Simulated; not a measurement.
# Yb2Ni2Si6, r2SCAN: a self-consistent calculation at fixed positions

Program: an electronic-structure code (development build), plane waves with its own PAW datasets. The cell is a known structure type with other elements put in, at an estimated volume. It was generated, and needn't be a real material.

## Input

Lengths are in Å, energies in eV and positions fractional. Keys for the starting density, mixing and convergence are left out.

```yaml
crystal:
  lattice:
    - [3.951648, 0.0, 0.0]
    - [1.975824, -10.571505, 0.0]
    - [0.0, 0.0, -3.967898]
  atoms:
    - { symbol: Yb, position: [0.33122, 0.33756, 0.5] }
    - { symbol: Yb, position: [0.66878, 0.66244, 0.5] }
    - { symbol: Ni, position: [0.11061, 0.77878, 0.0] }
    - { symbol: Ni, position: [0.88939, 0.22122, 0.0] }
    - { symbol: Si, position: [0.05585, 0.8883, 0.5] }
    - { symbol: Si, position: [0.94415, 0.1117, 0.5] }
    - { symbol: Si, position: [0.21787, 0.56426, 0.0] }
    - { symbol: Si, position: [0.78213, 0.43574, 0.0] }
    - { symbol: Si, position: [0.44397, 0.11206, 0.0] }
    - { symbol: Si, position: [0.55603, 0.88794, 0.0] }
kpoints:
  mp_grid: { grid: [5, 2, 5], shift: [0.5, 0.5, 0.0] }
magnetization:
  spin_polarized: false
scf:
  occupations: { method: fermi_dirac }
  lower_state_search: standard
hamiltonian:
  pseudopotentials: { kind: paw }
  xc: r2scan
basis:
  ecutwfc: 500
```

## Result

- Free energy: -43142.8308 eV per cell, -4314.2831 eV per atom (its zero depends on the PAW datasets)
- Energy extrapolated to zero smearing: -43142.6951 eV per cell
- Valence electrons: 108
- k-points at the start of the run: 15
- Spin: not polarised

Electrons near each atom are the smooth valence density's integral over a sphere (radii in Å: Yb 1.40, Ni 1.38, Si 1.40). The spheres may overlap, only waves up to 11 Å⁻¹ are summed, and the values aren't ionic charges.

| Atom | Electrons |
|---|---|
| Yb 1 | 22.09 |
| Yb 2 | 22.09 |
| Ni 3 | 18.29 |
| Ni 4 | 18.29 |
| Si 5 | 3.49 |
| Si 6 | 3.49 |
| Si 7 | 3.59 |
| Si 8 | 3.59 |
| Si 9 | 3.49 |
| Si 10 | 3.49 |

Long-wave Fourier components of the smooth valence density, as the integral over the cell of the density times exp(-iG·r), in electrons:

| h k l | d, Å | Re | Im |
|---|---|---|---|
| 0 1 0 | 10.572 | -13.5 | 0.00 |
| 0 2 0 | 5.286 | -44.0 | 0.00 |
| 0 0 1 | 3.968 | -3.34 | 0.00 |
| 1 0 0 | 3.884 | 5.82 | 0.00 |
| 1 1 0 | 3.884 | 5.82 | 0.00 |
| 0 1 1 | 3.715 | 21.4 | 0.00 |
| 0 1 -1 | 3.715 | 21.4 | 0.00 |
| 0 3 0 | 3.524 | 16.3 | 0.00 |
| 1 2 0 | 3.447 | 19.3 | 0.00 |
| 1 -1 0 | 3.447 | 19.3 | 0.00 |
| 0 2 1 | 3.173 | -9.17 | 0.00 |
| 0 2 -1 | 3.173 | -9.17 | 0.00 |
| 1 3 0 | 2.887 | -41.5 | 0.00 |
| 1 -2 0 | 2.887 | -41.5 | 0.00 |

This state isn't known to be the ground state. Spin polarisation was switched off, and a magnetic state may lie much lower.
